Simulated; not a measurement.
# Ca3Lu3Pb3, PBE: a self-consistent calculation at fixed positions

Program: an electronic-structure code (development build), plane waves with its own PAW datasets. The cell is a known structure type with other elements put in, at an estimated volume. It was generated, and needn't be a real material.

## Input

Lengths are in Å, energies in eV and positions fractional. Keys for the starting density, mixing and convergence are left out.

```yaml
crystal:
  lattice:
    - [2.642622, 4.577152, 0.0]
    - [-2.642622, 4.577152, 0.0]
    - [0.0, 0.0, 11.774748]
  atoms:
    - { symbol: Ca, position: [0.0, 0.0, 0.3342] }
    - { symbol: Ca, position: [0.0, 0.0, 0.6658] }
    - { symbol: Ca, position: [0.0, 0.0, 0.0] }
    - { symbol: Lu, position: [0.6667, 0.6666, 0.208] }
    - { symbol: Lu, position: [0.6666, 0.6667, 0.792] }
    - { symbol: Lu, position: [0.3333, 0.3334, 0.5] }
    - { symbol: Pb, position: [0.3333, 0.3334, 0.1533] }
    - { symbol: Pb, position: [0.3334, 0.3333, 0.8467] }
    - { symbol: Pb, position: [0.6667, 0.6666, 0.5] }
kpoints:
  mp_grid: { grid: [4, 4, 2], shift: [0.0, 0.0, 0.5] }
magnetization:
  spin_polarized: false
scf:
  occupations: { method: methfessel_paxton, width: 0.0622 }
  lower_state_search: "off"
hamiltonian:
  pseudopotentials: { kind: paw }
  xc: pbe
basis:
  ecutwfc: 420
```

## Result

- Free energy: -85369.1971 eV per cell, -9485.4663 eV per atom (its zero depends on the PAW datasets)
- Energy extrapolated to zero smearing: -85369.1940 eV per cell
- Valence electrons: 147
- k-points at the start of the run: 16
- Spin: not polarised

Electrons near each atom are the smooth valence density's integral over a sphere (radii in Å: Ca 1.40, Lu 1.40, Pb 1.40). The spheres may overlap, only waves up to 11 Å⁻¹ are summed, and the values aren't ionic charges.

| Atom | Electrons |
|---|---|
| Ca 1 | 8.43 |
| Ca 2 | 8.43 |
| Ca 3 | 8.35 |
| Lu 4 | 22.77 |
| Lu 5 | 22.77 |
| Lu 6 | 22.76 |
| Pb 7 | 12.13 |
| Pb 8 | 12.13 |
| Pb 9 | 12.19 |

Long-wave Fourier components of the smooth valence density, as its integral over the cell times exp(-iG·r), in electrons:

| h k l | d, Å | Re | Im |
|---|---|---|---|
| 0 0 1 | 11.775 | -9.76 | 0.00 |
| 0 0 2 | 5.887 | -12.5 | 0.00 |
| 0 1 0 | 4.577 | -24.6 | 8.78 |
| 1 0 0 | 4.577 | -24.6 | 8.78 |
| 1 1 0 | 4.577 | -24.6 | -8.78 |
| 0 1 1 | 4.266 | 4.05 | 7.94 |
| 0 1 -1 | 4.266 | 4.06 | 7.91 |
| 1 0 1 | 4.266 | 4.04 | 7.91 |
| 1 0 -1 | 4.266 | 4.03 | 7.94 |
| 1 1 1 | 4.266 | 4.04 | -7.93 |
| 1 1 -1 | 4.266 | 4.04 | -7.93 |
| 0 0 3 | 3.925 | -55.0 | 0.00 |
| 0 1 2 | 3.614 | 5.59 | -31.2 |
| 0 1 -2 | 3.614 | 5.59 | -31.3 |

This state isn't known to be the ground state.
